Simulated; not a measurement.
# Si4Ce4Ir4, a composed functional: a self-consistent calculation at fixed positions

Program: an electronic-structure code (development build), plane waves with its own PAW datasets. The cell is disordered. It was generated, and needn't be a real material.

## Input

Lengths are in Å, energies in eV and positions fractional. Keys for the starting density, mixing and convergence are left out.

```yaml
crystal:
  lattice:
    - [6.005452, 0.604125, 0.170756]
    - [1.15147, 6.755396, 0.254551]
    - [-0.415575, 0.262671, 6.330442]
  atoms:
    - { symbol: Si, position: [0.706416, 0.195083, 0.333717] }
    - { symbol: Si, position: [0.519066, 0.154563, 0.962404] }
    - { symbol: Si, position: [0.722726, 0.395803, 0.034928] }
    - { symbol: Si, position: [0.929597, 0.98129, 0.124783] }
    - { symbol: Ce, position: [0.825571, 0.935636, 0.702487] }
    - { symbol: Ce, position: [0.726323, 0.584649, 0.409958] }
    - { symbol: Ce, position: [0.396797, 0.763151, 0.885411] }
    - { symbol: Ce, position: [0.232651, 0.422171, 0.198433] }
    - { symbol: Ir, position: [0.39779, 0.404277, 0.651818] }
    - { symbol: Ir, position: [0.210578, 0.762019, 0.447243] }
    - { symbol: Ir, position: [0.349689, 0.071873, 0.51633] }
    - { symbol: Ir, position: [0.071494, 0.217796, 0.858008] }
kpoints:
  mp_grid: { grid: [3, 3, 3], shift: [0.5, 0.5, 0.0] }
magnetization:
  spin_polarized: false
scf:
  occupations: { method: fermi_dirac }
  lower_state_search: standard
hamiltonian:
  pseudopotentials: { kind: paw }
  xc: { exchange: r2scan, correlation: pbe }
basis:
  ecutwfc: 500
```

## Result

- Free energy: -76699.8945 eV per cell, -6391.6579 eV per atom (its zero depends on the PAW datasets)
- Energy extrapolated to zero smearing: -76699.5947 eV per cell
- Valence electrons: 132
- k-points at the start of the run: 14
- Spin: not polarised

Electrons near each atom are the smooth valence density's integral over a sphere (radii in Å: Si 1.40, Ce 1.40, Ir 1.40). The spheres may overlap, only waves up to 11 Å⁻¹ are summed, and the values aren't ionic charges.

| Atom | Electrons |
|---|---|
| Si 1 | 3.78 |
| Si 2 | 3.75 |
| Si 3 | 3.74 |
| Si 4 | 3.51 |
| Ce 5 | 9.56 |
| Ce 6 | 9.42 |
| Ce 7 | 9.44 |
| Ce 8 | 9.52 |
| Ir 9 | 16.06 |
| Ir 10 | 16.10 |
| Ir 11 | 16.01 |
| Ir 12 | 15.99 |

Long-wave Fourier components of the smooth valence density, as its integral over the cell times exp(-iG·r), in electrons:

| h k l | d, Å | Re | Im |
|---|---|---|---|
| 0 1 0 | 6.589 | 1.64 | -8.35 |
| 0 0 1 | 6.327 | -22.5 | 17.1 |
| 1 0 0 | 5.812 | -8.56 | -31.5 |
| 1 1 0 | 5.092 | 5.03 | -0.63 |
| 0 1 1 | 4.753 | 8.22 | -2.68 |
| 1 0 -1 | 4.397 | 8.80 | 15.3 |
| 0 1 -1 | 4.395 | -12.8 | -21.1 |
| 1 0 1 | 4.172 | 17.2 | 8.65 |
| 1 1 1 | 3.995 | 0.64 | -8.91 |
| 1 1 -1 | 3.939 | -2.06 | -9.61 |
| 1 -1 0 | 3.871 | 10.8 | 1.90 |
| 1 -1 -1 | 3.428 | 14.6 | 9.20 |
| 0 2 0 | 3.295 | -5.67 | 2.87 |
| 1 2 0 | 3.269 | -6.93 | 9.95 |

This state isn't known to be the ground state.
